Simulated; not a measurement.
# B2Pt6Na2, PBE +U: a self-consistent calculation at fixed positions

Program: an electronic-structure code (development build), plane waves with its own PAW datasets. The cell is strained, with displaced atoms. It was generated, and needn't be a real material.

## Input

Lengths are in Å, energies in eV and positions fractional. Keys for the starting density, mixing and convergence are left out.

```yaml
crystal:
  lattice:
    - [2.712011, 4.681379, -0.009932]
    - [-2.671193, 4.657812, 0.011929]
    - [-0.021691, 0.001144, 5.366388]
  atoms:
    - { symbol: B, position: [0.343515, 0.310865, 0.495717] }
    - { symbol: B, position: [0.668173, 0.655323, 0.496722] }
    - { symbol: Pt, position: [0.501046, 0.504093, 0.242566] }
    - { symbol: Pt, position: [0.499379, 0.999594, 0.255334] }
    - { symbol: Pt, position: [0.00807, 0.510381, 0.244035] }
    - { symbol: Pt, position: [0.992384, 0.511418, 0.768086] }
    - { symbol: Pt, position: [0.49589, 0.010786, 0.741439] }
    - { symbol: Pt, position: [0.517223, 0.485738, 0.758976] }
    - { symbol: Na, position: [0.001293, 0.008126, 0.006217] }
    - { symbol: Na, position: [0.996043, 0.981615, 0.49528] }
kpoints:
  mp_grid: { grid: [4, 4, 4], shift: [0.0, 0.5, 0.0] }
magnetization:
  spin_polarized: false
scf:
  occupations: { method: fermi_dirac }
  lower_state_search: "off"
hamiltonian:
  pseudopotentials: { kind: paw }
  xc: pbe
  hubbard:
    projectors: all-electron-ortho-atomic
    sites: [{ species: Pt, l: d, u_eff: 3.77 }]
basis:
  ecutwfc: 420
```

## Result

- Free energy: -78415.6070 eV per cell, -7841.5607 eV per atom (its zero depends on the PAW datasets)
- Energy extrapolated to zero smearing: -78415.5641 eV per cell
- Valence electrons: 132
- k-points at the start of the run: 32
- Spin: not polarised

Electrons near each atom are the smooth valence density's integral over a sphere (radii in Å: B 1.15, Pt 1.40, Na 1.40). The spheres may overlap, only waves up to 11 Å⁻¹ are summed, and the values aren't ionic charges.

| Atom | Electrons |
|---|---|
| B 1 | 3.88 |
| B 2 | 3.72 |
| Pt 3 | 17.49 |
| Pt 4 | 17.58 |
| Pt 5 | 17.48 |
| Pt 6 | 17.40 |
| Pt 7 | 17.57 |
| Pt 8 | 17.45 |
| Na 9 | 8.53 |
| Na 10 | 8.51 |

Eigenvalues of the Hubbard occupation matrices (for one spin):

- Pt 3 5d: 0.85 0.87 0.90 0.95 0.97
- Pt 4 5d: 0.85 0.87 0.90 0.95 0.97
- Pt 5 5d: 0.85 0.87 0.90 0.95 0.97
- Pt 6 5d: 0.85 0.88 0.91 0.95 0.97
- Pt 7 5d: 0.85 0.87 0.90 0.95 0.97
- Pt 8 5d: 0.85 0.87 0.90 0.95 0.97

Long-wave Fourier components of the smooth valence density, as its integral over the cell times exp(-iG·r), in electrons:

| h k l | d, Å | Re | Im |
|---|---|---|---|
| 0 0 1 | 5.366 | -2.04 | -0.75 |
| 1 0 0 | 4.681 | -15.7 | 1.40 |
| 1 1 0 | 4.670 | -15.6 | 2.28 |
| 0 1 0 | 4.646 | -15.4 | 0.39 |
| 1 0 -1 | 3.540 | 5.70 | 0.26 |
| 0 1 1 | 3.525 | -0.38 | -1.26 |
| 1 1 1 | 3.523 | 2.66 | -1.71 |
| 1 1 -1 | 3.522 | 1.88 | -0.84 |
| 1 0 1 | 3.516 | 1.25 | -0.57 |
| 0 1 -1 | 3.500 | -4.81 | -0.52 |
| 2 1 0 | 2.705 | -4.81 | 3.68 |
| 1 -1 0 | 2.692 | -5.03 | -4.62 |
| 1 2 0 | 2.685 | -5.24 | -0.44 |
| 0 0 2 | 2.683 | -42.9 | 1.27 |

This state isn't known to be the ground state.
